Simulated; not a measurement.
# Rh2Al4Li2Tl3I3, a composed functional: a self-consistent calculation at fixed positions

Program: an electronic-structure code (development build), plane waves with its own PAW datasets. The cell is a stack of two films. It was generated, and needn't be a real material.

## Input

Lengths are in Å, energies in eV and positions fractional. Keys for the starting density, mixing and convergence are left out.

```yaml
crystal:
  lattice:
    - [4.198445, 0.00517, -0.006141]
    - [0.00517, 4.192447, -0.009587]
    - [-0.028299, -0.044182, 19.332311]
  atoms:
    - { symbol: Rh, position: [0.500579, 0.237597, 0.03783] }
    - { symbol: Rh, position: [0.001147, 0.746127, 0.19402] }
    - { symbol: Al, position: [0.493024, 0.752293, 0.117232] }
    - { symbol: Al, position: [0.009191, 0.250205, 0.271031] }
    - { symbol: Al, position: [0.014459, 0.253383, 0.116746] }
    - { symbol: Al, position: [0.495191, 0.752123, 0.270316] }
    - { symbol: Li, position: [0.998943, 0.749272, 0.039338] }
    - { symbol: Li, position: [0.495221, 0.233169, 0.192817] }
    - { symbol: Tl, position: [0.362437, 0.049054, 0.494413] }
    - { symbol: Tl, position: [0.384465, 0.04415, 0.70666] }
    - { symbol: Tl, position: [0.38085, 0.046255, 0.917793] }
    - { symbol: I, position: [0.872315, 0.557731, 0.382507] }
    - { symbol: I, position: [0.866066, 0.548063, 0.595105] }
    - { symbol: I, position: [0.873873, 0.540024, 0.810152] }
kpoints:
  mp_grid: { grid: [4, 4, 1], shift: [0.5, 0.0, 0.0] }
magnetization:
  spin_polarized: false
scf:
  occupations: { method: fermi_dirac, width: 0.0538 }
  lower_state_search: "off"
hamiltonian:
  pseudopotentials: { kind: paw }
  xc: { exchange: rpw86, correlation: lda }
basis:
  ecutwfc: 420
```

## Result

- Free energy: -73410.5882 eV per cell, -5243.6134 eV per atom (its zero depends on the PAW datasets)
- Energy extrapolated to zero smearing: -73410.5755 eV per cell
- Valence electrons: 142
- k-points at the start of the run: 8
- Spin: not polarised

Electrons near each atom are the smooth valence density's integral over a sphere (radii in Å: Rh 1.40, Al 1.40, Li 1.40, Tl 1.40, I 1.40). The spheres may overlap, only waves up to 11 Å⁻¹ are summed, and the values aren't ionic charges.

| Atom | Electrons |
|---|---|
| Rh 1 | 16.39 |
| Rh 2 | 16.59 |
| Al 3 | 2.36 |
| Al 4 | 2.23 |
| Al 5 | 2.36 |
| Al 6 | 2.17 |
| Li 7 | 2.84 |
| Li 8 | 3.25 |
| Tl 9 | 11.17 |
| Tl 10 | 11.16 |
| Tl 11 | 11.29 |
| I 12 | 15.21 |
| I 13 | 15.13 |
| I 14 | 15.12 |

Long-wave Fourier components of the smooth valence density, as its integral over the cell times exp(-iG·r), in electrons:

| h k l | d, Å | Re | Im |
|---|---|---|---|
| 0 0 1 | 19.332 | 4.45 | -0.94 |
| 0 0 2 | 9.666 | 1.54 | -7.98 |
| 0 0 3 | 6.444 | -7.15 | -3.81 |
| 0 0 4 | 4.833 | -1.11 | -1.12 |
| 1 0 0 | 4.198 | 6.95 | 8.28 |
| 0 1 0 | 4.192 | -9.46 | 3.58 |
| 1 0 -1 | 4.105 | -15.8 | 1.87 |
| 0 1 -1 | 4.101 | 2.59 | -12.8 |
| 1 0 1 | 4.100 | -14.7 | -18.3 |
| 0 1 1 | 4.093 | 21.0 | -9.27 |
| 0 0 5 | 3.866 | 26.8 | -2.70 |
| 1 0 -2 | 3.855 | -19.5 | -8.75 |
| 0 1 -2 | 3.853 | 9.34 | -14.4 |
| 1 0 2 | 3.847 | -27.2 | -4.29 |

This state isn't known to be the ground state.
